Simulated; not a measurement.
# Dy10Si6, PBEsol: a self-consistent calculation at fixed positions

Program: an electronic-structure code (development build), plane waves with its own PAW datasets. The cell is strained, with displaced atoms. It was generated, and needn't be a real material.

## Input

Lengths are in Å, energies in eV and positions fractional. Keys for the starting density, mixing and convergence are left out.

```yaml
crystal:
  lattice:
    - [4.209241, 7.303148, 0.015602]
    - [-4.19526, 7.295076, 0.0712]
    - [-0.041735, 0.037619, 6.363244]
  atoms:
    - { symbol: Dy, position: [0.664906, 0.663283, 0.99734] }
    - { symbol: Dy, position: [0.324164, 0.330379, 0.484848] }
    - { symbol: Dy, position: [0.338681, 0.327027, 0.010915] }
    - { symbol: Dy, position: [0.659438, 0.665721, 0.481858] }
    - { symbol: Dy, position: [0.252124, 0.765945, 0.256806] }
    - { symbol: Dy, position: [0.249182, 0.999478, 0.753137] }
    - { symbol: Dy, position: [0.998038, 0.226247, 0.24931] }
    - { symbol: Dy, position: [0.768497, 0.230296, 0.764792] }
    - { symbol: Dy, position: [0.768707, 0.99318, 0.241446] }
    - { symbol: Dy, position: [1.6e-05, 0.755081, 0.749561] }
    - { symbol: Si, position: [0.610614, 0.371022, 0.263167] }
    - { symbol: Si, position: [0.606838, 0.002656, 0.760791] }
    - { symbol: Si, position: [0.992181, 0.598758, 0.239718] }
    - { symbol: Si, position: [0.396464, 0.60689, 0.735166] }
    - { symbol: Si, position: [0.398651, 0.00022, 0.255397] }
    - { symbol: Si, position: [0.997771, 0.392787, 0.758368] }
kpoints:
  mp_grid: { grid: [3, 3, 3], shift: [0.5, 0.0, 0.5] }
magnetization:
  spin_polarized: false
scf:
  occupations: { method: fermi_dirac }
  lower_state_search: "off"
hamiltonian:
  pseudopotentials: { kind: paw }
  xc: pbesol
basis:
  ecutwfc: 420
```

## Result

- Free energy: -108668.7176 eV per cell, -6791.7948 eV per atom (its zero depends on the PAW datasets)
- Energy extrapolated to zero smearing: -108665.0543 eV per cell
- Valence electrons: 224
- k-points at the start of the run: 14
- Spin: not polarised

Electrons near each atom are the smooth valence density's integral over a sphere (radii in Å: Dy 1.40, Si 1.40). The spheres may overlap, only waves up to 11 Å⁻¹ are summed, and the values aren't ionic charges.

| Atom | Electrons |
|---|---|
| Dy 1 | 17.97 |
| Dy 2 | 17.97 |
| Dy 3 | 17.98 |
| Dy 4 | 17.98 |
| Dy 5 | 17.91 |
| Dy 6 | 17.91 |
| Dy 7 | 17.92 |
| Dy 8 | 17.90 |
| Dy 9 | 17.93 |
| Dy 10 | 17.89 |
| Si 11 | 3.28 |
| Si 12 | 3.24 |
| Si 13 | 3.23 |
| Si 14 | 3.22 |
| Si 15 | 3.32 |
| Si 16 | 3.23 |

Long-wave Fourier components of the smooth valence density, as the integral over the cell of the density times exp(-iG·r), in electrons:

| h k l | d, Å | Re | Im |
|---|---|---|---|
| 1 1 0 | 7.299 | 0.95 | -3.14 |
| 1 0 0 | 7.290 | -0.27 | -0.31 |
| 0 1 0 | 7.277 | 4.27 | -0.24 |
| 0 0 1 | 6.362 | 2.29 | -4.68 |
| 0 1 1 | 4.832 | 0.75 | -2.08 |
| 1 1 1 | 4.824 | -0.01 | 0.70 |
| 1 0 -1 | 4.807 | 0.61 | 1.58 |
| 1 0 1 | 4.780 | -0.55 | 6.42 |
| 1 1 -1 | 4.768 | 1.52 | 2.05 |
| 0 1 -1 | 4.749 | 2.29 | -2.88 |
| 2 1 0 | 4.215 | 27.6 | 6.32 |
| 1 2 0 | 4.207 | 32.3 | -0.21 |
| 1 -1 0 | 4.202 | 30.0 | 1.86 |
| 2 2 0 | 3.649 | -51.4 | -6.67 |

This state isn't known to be the ground state. Spin polarisation was switched off, and a magnetic state may lie much lower.
